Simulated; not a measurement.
# Tl4Fe8Se12, PBE: a self-consistent calculation at fixed positions

Program: an electronic-structure code (development build), plane waves with its own PAW datasets. The cell is a slab in vacuum. It was generated, and needn't be a real material.

## Input

Lengths are in Å, energies in eV and positions fractional. Keys for the starting density, mixing and convergence are left out.

```yaml
crystal:
  lattice:
    - [11.072973, 0.0, 0.0]
    - [0.026195, 5.559676, 0.0]
    - [0.0, 0.0, 22.243877]
  atoms:
    - { symbol: Tl, position: [0.906368, 0.73467, 0.179546] }
    - { symbol: Tl, position: [0.413542, 0.724731, 0.384729] }
    - { symbol: Tl, position: [0.234465, 0.273848, 0.177084] }
    - { symbol: Tl, position: [0.733842, 0.256729, 0.393698] }
    - { symbol: Fe, position: [0.580415, 0.008863, 0.11707], spin: 4.0 }
    - { symbol: Fe, position: [0.073942, 0.98252, 0.326726], spin: 4.0 }
    - { symbol: Fe, position: [0.075486, 0.498239, 0.031205], spin: 4.0 }
    - { symbol: Fe, position: [0.578952, 0.476488, 0.23899], spin: 4.0 }
    - { symbol: Fe, position: [0.076011, 0.996349, 0.026317], spin: 4.0 }
    - { symbol: Fe, position: [0.577746, 0.985434, 0.231773], spin: 4.0 }
    - { symbol: Fe, position: [0.57634, 0.505851, 0.114392], spin: 4.0 }
    - { symbol: Fe, position: [0.081846, 0.504332, 0.320659], spin: 4.0 }
    - { symbol: Se, position: [0.450228, 0.738652, 0.174661] }
    - { symbol: Se, position: [0.95966, 0.766377, 0.387539] }
    - { symbol: Se, position: [0.703682, 0.262883, 0.177702] }
    - { symbol: Se, position: [0.191056, 0.239853, 0.386075] }
    - { symbol: Se, position: [0.679063, 0.742203, 0.058803] }
    - { symbol: Se, position: [0.189566, 0.715802, 0.268384] }
    - { symbol: Se, position: [0.968295, 0.249392, 0.091214] }
    - { symbol: Se, position: [0.457002, 0.264756, 0.298592] }
    - { symbol: Se, position: [0.449404, 0.245722, 0.056935] }
    - { symbol: Se, position: [0.956501, 0.255727, 0.26984] }
    - { symbol: Se, position: [0.192867, 0.744472, 0.091966] }
    - { symbol: Se, position: [0.699608, 0.747687, 0.293988] }
kpoints:
  mp_grid: { grid: [2, 3, 1], shift: [0.5, 0.5, 0.0] }
magnetization:
  spin_polarized: true
scf:
  occupations: { method: fermi_dirac, width: 0.0563 }
hamiltonian:
  pseudopotentials: { kind: paw }
  xc: pbe
basis:
  ecutwfc: 420
```

## Result

- Free energy: -147251.1244 eV per cell, -6135.4635 eV per atom (its zero depends on the PAW datasets)
- Energy extrapolated to zero smearing: -147251.0716 eV per cell
- Valence electrons: 372
- k-points at the start of the run: 3
- Spin: collinear

Electrons near each atom are the smooth valence density's integral over a sphere (radii in Å: Tl 1.40, Fe 1.40, Se 1.40). The spheres may overlap, only waves up to 11 Å⁻¹ are summed, and the values aren't ionic charges. The spin moments are the program's own, from other spheres that don't overlap.

| Atom | Electrons | Spin moment, μB |
|---|---|---|
| Tl 1 | 11.11 | 0.00 |
| Tl 2 | 11.09 | 0.00 |
| Tl 3 | 11.12 | 0.00 |
| Tl 4 | 11.08 | 0.00 |
| Fe 5 | 15.83 | 2.43 |
| Fe 6 | 15.86 | 2.57 |
| Fe 7 | 15.37 | -2.79 |
| Fe 8 | 15.90 | -2.43 |
| Fe 9 | 15.22 | 2.98 |
| Fe 10 | 15.72 | 2.60 |
| Fe 11 | 15.99 | -2.26 |
| Fe 12 | 16.11 | -2.40 |
| Se 13 | 15.21 | 0.00 |
| Se 14 | 15.05 | 0.02 |
| Se 15 | 15.27 | 0.00 |
| Se 16 | 15.00 | 0.01 |
| Se 17 | 15.22 | -0.01 |
| Se 18 | 15.34 | -0.02 |
| Se 19 | 15.08 | 0.02 |
| Se 20 | 15.06 | -0.03 |
| Se 21 | 14.96 | 0.00 |
| Se 22 | 15.08 | -0.01 |
| Se 23 | 15.01 | 0.02 |
| Se 24 | 15.04 | 0.00 |

Long-wave Fourier components of the smooth valence density, as the integral over the cell of the density times exp(-iG·r), in electrons:

| h k l | d, Å | Re | Im |
|---|---|---|---|
| 0 0 1 | 22.244 | 68.8 | -266 |
| 0 0 2 | 11.122 | -61.6 | -36.4 |
| 1 0 0 | 11.073 | 1.49 | -1.46 |
| 1 0 1 | 9.913 | -11.8 | 18.9 |
| 1 0 -1 | 9.913 | -24.9 | -4.41 |
| 1 0 2 | 7.847 | 51.2 | 31.4 |
| 1 0 -2 | 7.847 | 2.52 | -64.5 |
| 0 0 3 | 7.415 | 47.9 | -49.4 |
| 1 0 3 | 6.161 | 49.5 | -51.0 |
| 1 0 -3 | 6.161 | 73.0 | -19.7 |
| 0 0 4 | 5.561 | -26.4 | -67.9 |
| 0 1 0 | 5.560 | -10.2 | 0.63 |
| 2 0 0 | 5.536 | 61.4 | -91.5 |
| 0 1 1 | 5.394 | -0.92 | 9.82 |

This state isn't known to be the ground state.
